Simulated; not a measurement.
# SrVO2, PBE0: a self-consistent calculation at fixed positions

Program: an electronic-structure code (development build), plane waves with its own PAW datasets. The cell is a known structure type with other elements put in, at an estimated volume. It was generated, and needn't be a real material.

## Input

Lengths are in Å, energies in eV and positions fractional. Keys for the starting density, mixing and convergence are left out.

```yaml
crystal:
  lattice:
    - [4.07558, 0.0, 0.0]
    - [0.0, 4.07558, 0.0]
    - [0.0, 0.0, 3.548388]
  atoms:
    - { symbol: Sr, position: [0.5, 0.5, 0.5], spin: 0.0 }
    - { symbol: V, position: [0.0, 0.0, 0.0], spin: 2.0 }
    - { symbol: O, position: [0.5, 0.0, 0.0], spin: 0.0 }
    - { symbol: O, position: [0.0, 0.5, 0.0], spin: 0.0 }
kpoints:
  mp_grid: { grid: [5, 5, 5], shift: [0, 0, 0] }
magnetization:
  spin_polarized: true
scf:
  occupations: { method: gaussian, width: 0.0658 }
hamiltonian:
  pseudopotentials: { kind: paw }
  xc: pbe0
basis:
  ecutwfc: 420
```

## Result

- Free energy: -7597.2455 eV per cell, -1899.3114 eV per atom (its zero depends on the PAW datasets)
- Energy extrapolated to zero smearing: -7597.2455 eV per cell
- Valence electrons: 35
- k-points at the start of the run: 18
- Spin: collinear
- Total spin moment of the cell: about 3.0 μB

Electrons near each atom are the smooth valence density's integral over a sphere (radii in Å: Sr 1.40, V 1.40, O 0.95). The spheres may overlap, only waves up to 11 Å⁻¹ are summed, and the values aren't ionic charges. The spin moments are the program's own, from other spheres that don't overlap.

| Atom | Electrons | Spin moment, μB |
|---|---|---|
| Sr 1 | 8.06 | 0.03 |
| V 2 | 12.36 | 1.93 |
| O 3 | 5.73 | 0.02 |
| O 4 | 5.73 | 0.02 |

Long-wave Fourier components of the smooth valence density, as its integral over the cell times exp(-iG·r), in electrons:

| h k l | d, Å | Re | Im |
|---|---|---|---|
| 0 1 0 | 4.076 | 3.64 | 0.00 |
| 1 0 0 | 4.076 | 3.64 | 0.00 |
| 0 0 1 | 3.548 | 13.6 | 0.00 |
| 1 1 0 | 2.882 | 3.63 | 0.00 |
| 1 -1 0 | 2.882 | 3.63 | 0.00 |
| 0 1 1 | 2.676 | 11.6 | 0.00 |
| 0 1 -1 | 2.676 | 11.6 | 0.00 |
| 1 0 1 | 2.676 | 11.6 | 0.00 |
| 1 0 -1 | 2.676 | 11.6 | 0.00 |
| 1 1 1 | 2.237 | -3.49 | 0.00 |
| 1 1 -1 | 2.237 | -3.49 | 0.00 |
| 1 -1 1 | 2.237 | -3.49 | 0.00 |
| 1 -1 -1 | 2.237 | -3.49 | 0.00 |
| 0 2 0 | 2.038 | 14.7 | 0.00 |

This state isn't known to be the ground state. A hybrid can settle in a wrong state on a partly filled d or f shell, so these values are doubtful.
